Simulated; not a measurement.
# Pt3Lu, r2SCAN: a self-consistent calculation at fixed positions

Program: an electronic-structure code (development build), plane waves with its own PAW datasets. The cell is a known structure type with other elements put in, at an estimated volume, with no exact symmetry. It was generated, and needn't be a real material.

## Input

Lengths are in Å, energies in eV and positions fractional. Keys for the starting density, mixing and convergence are left out.

```yaml
crystal:
  lattice:
    - [4.03751674, -0.02940959, -0.05986522]
    - [-0.02940959, 4.16805168, 0.17292563]
    - [-0.05986522, 0.17292563, 4.10031328]
  atoms:
    - { symbol: Pt, position: [0.006198, 0.461358, 0.478182] }
    - { symbol: Pt, position: [0.528488, 0.038949, 0.457216] }
    - { symbol: Pt, position: [0.518476, 0.518293, 0.998126] }
    - { symbol: Lu, position: [0.99507, 0.001653, 0.940486] }
kpoints:
  mp_grid: { grid: [5, 4, 5], shift: [0.0, 0.5, 0.0] }
magnetization:
  spin_polarized: false
scf:
  occupations: { method: fermi_dirac }
  lower_state_search: "off"
hamiltonian:
  pseudopotentials: { kind: paw }
  xc: r2scan
basis:
  ecutwfc: 500
```

## Result

- Free energy: -52357.8305 eV per cell, -13089.4576 eV per atom (its zero depends on the PAW datasets)
- Energy extrapolated to zero smearing: -52357.7953 eV per cell
- Valence electrons: 79
- k-points at the start of the run: 50
- Spin: not polarised

Electrons near each atom are the smooth valence density's integral over a sphere (radii in Å: Pt 1.40, Lu 1.40). The spheres may overlap, only waves up to 11 Å⁻¹ are summed, and the values aren't ionic charges.

| Atom | Electrons |
|---|---|
| Pt 1 | 17.12 |
| Pt 2 | 17.13 |
| Pt 3 | 17.07 |
| Lu 4 | 23.14 |

Long-wave Fourier components of the smooth valence density, as its integral over the cell times exp(-iG·r), in electrons:

| h k l | d, Å | Re | Im |
|---|---|---|---|
| 0 1 0 | 4.157 | 6.46 | -5.25 |
| 0 0 1 | 4.088 | 5.60 | 2.03 |
| 1 0 0 | 4.036 | 6.65 | 4.08 |
| 0 1 1 | 3.044 | 4.46 | 11.1 |
| 1 0 -1 | 2.914 | 4.52 | -7.07 |
| 1 -1 0 | 2.914 | 6.75 | 3.00 |
| 1 1 0 | 2.878 | 7.16 | 0.11 |
| 1 0 1 | 2.832 | 5.01 | 7.55 |
| 0 1 -1 | 2.801 | 6.40 | 1.21 |
| 1 -1 -1 | 2.467 | 39.6 | -10.4 |
| 1 1 1 | 2.396 | 38.1 | 5.35 |
| 1 1 -1 | 2.313 | 35.4 | -11.5 |
| 1 -1 1 | 2.289 | 36.2 | 7.24 |
| 0 2 0 | 2.078 | 31.7 | -1.86 |

This state isn't known to be the ground state.
